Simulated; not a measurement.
# NpCl3, r2SCAN: a self-consistent calculation at fixed positions

Program: an electronic-structure code (development build), plane waves with its own PAW datasets. The cell is a known structure type with other elements put in, at an estimated volume. It was generated, and needn't be a real material.

## Input

Lengths are in Å, energies in eV and positions fractional. Keys for the starting density, mixing and convergence are left out.

```yaml
crystal:
  lattice:
    - [5.069499, 0.0, 0.0]
    - [0.0, 5.069499, 0.0]
    - [0.0, 0.0, 5.069499]
  atoms:
    - { symbol: Np, position: [0.0, 0.0, 0.0] }
    - { symbol: Cl, position: [0.5, 0.0, 0.0] }
    - { symbol: Cl, position: [0.0, 0.5, 0.0] }
    - { symbol: Cl, position: [0.0, 0.0, 0.5] }
kpoints:
  mp_grid: { grid: [4, 4, 4], shift: [0.5, 0.5, 0.5] }
magnetization:
  spin_polarized: false
scf:
  occupations: { method: fermi_dirac }
  lower_state_search: standard
hamiltonian:
  pseudopotentials: { kind: paw }
  xc: r2scan
basis:
  ecutwfc: 500
```

## Result

- Free energy: -17828.4235 eV per cell, -4457.1059 eV per atom (its zero depends on the PAW datasets)
- Energy extrapolated to zero smearing: -17828.2857 eV per cell
- Valence electrons: 36
- k-points at the start of the run: 4
- Spin: not polarised

Electrons near each atom are the smooth valence density's integral over a sphere (radii in Å: Np 1.40, Cl 1.28). The spheres may overlap, only waves up to 11 Å⁻¹ are summed, and the values aren't ionic charges.

| Atom | Electrons |
|---|---|
| Np 1 | 12.33 |
| Cl 2 | 6.39 |
| Cl 3 | 6.39 |
| Cl 4 | 6.39 |

Long-wave Fourier components of the smooth valence density, as the integral over the cell of the density times exp(-iG·r), in electrons:

| h k l | d, Å | Re | Im |
|---|---|---|---|
| 0 0 1 | 5.069 | 16.2 | 0.00 |
| 0 1 0 | 5.069 | 16.2 | 0.00 |
| 1 0 0 | 5.069 | 16.2 | 0.00 |
| 0 1 1 | 3.585 | 3.81 | 0.00 |
| 0 1 -1 | 3.585 | 3.81 | 0.00 |
| 1 0 1 | 3.585 | 3.81 | 0.00 |
| 1 0 -1 | 3.585 | 3.81 | 0.00 |
| 1 1 0 | 3.585 | 3.81 | 0.00 |
| 1 -1 0 | 3.585 | 3.81 | 0.00 |
| 1 1 1 | 2.927 | -3.78 | 0.00 |
| 1 1 -1 | 2.927 | -3.78 | 0.00 |
| 1 -1 1 | 2.927 | -3.78 | 0.00 |
| 1 -1 -1 | 2.927 | -3.78 | 0.00 |
| 0 0 2 | 2.535 | 13.1 | 0.00 |

This state isn't known to be the ground state.
